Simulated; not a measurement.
# ZnPd2, HSE06: a self-consistent calculation at fixed positions

Program: an electronic-structure code (development build), plane waves with its own PAW datasets. The cell is a crystal's, with a point defect. It was generated, and needn't be a real material.

## Input

Lengths are in Å, energies in eV and positions fractional. Keys for the starting density, mixing and convergence are left out.

```yaml
crystal:
  lattice:
    - [4.028889, 0.067673, -0.027442]
    - [0.067673, 4.059134, -0.042874]
    - [-0.022395, -0.034989, 3.266646]
  atoms:
    - { symbol: Zn, position: [0.990921, 0.46323, 0.393046], spin: 0.0 }
    - { symbol: Pd, position: [0.002386, 0.987691, 0.954498], spin: 1.0 }
    - { symbol: Pd, position: [0.483583, 0.411582, 0.998322], spin: 1.0 }
kpoints:
  mp_grid: { grid: [3, 3, 3], shift: [0, 0, 0] }
magnetization:
  spin_polarized: true
scf:
  occupations: { method: fermi_dirac }
hamiltonian:
  pseudopotentials: { kind: paw }
  xc: hse06
basis:
  ecutwfc: 420
```

## Result

The hybrid ran on the mesh above. Its free energy and density were then corrected to a 5×5×6 mesh, by adding the change that a PBE run showed between the two meshes.

- Free energy: -17269.7133 eV per cell, -5756.5711 eV per atom (its zero depends on the PAW datasets)
- Valence electrons: 48
- k-points at the start of the run: 14
- Spin: collinear, with every site's spin moment under 0.01 μB

Electrons near each atom are the smooth valence density's integral over a sphere (radii in Å: Zn 1.40, Pd 1.40). The spheres may overlap, only waves up to 11 Å⁻¹ are summed, and the values aren't ionic charges.

| Atom | Electrons |
|---|---|
| Zn 1 | 11.55 |
| Pd 2 | 17.31 |
| Pd 3 | 17.32 |

Long-wave Fourier components of the smooth valence density, as its integral over the cell times exp(-iG·r), in electrons:

| h k l | d, Å | Re | Im |
|---|---|---|---|
| 0 1 0 | 4.057 | -7.30 | -8.56 |
| 1 0 0 | 4.027 | 9.65 | -1.11 |
| 0 0 1 | 3.266 | 17.5 | -1.91 |
| 1 1 0 | 2.907 | 12.4 | 5.29 |
| 1 -1 0 | 2.812 | 13.0 | -4.39 |
| 0 1 -1 | 2.570 | 8.16 | -10.7 |
| 1 0 -1 | 2.553 | -6.60 | 0.51 |
| 1 0 1 | 2.520 | -5.89 | -3.53 |
| 0 1 1 | 2.518 | 5.54 | 4.14 |
| 1 1 -1 | 2.198 | 21.5 | 0.67 |
| 1 1 1 | 2.145 | 18.1 | 13.5 |
| 1 -1 1 | 2.136 | 21.4 | 1.30 |
| 1 -1 -1 | 2.125 | 19.3 | -11.7 |
| 0 2 0 | 2.028 | 16.7 | 10.9 |

This state isn't known to be the ground state.
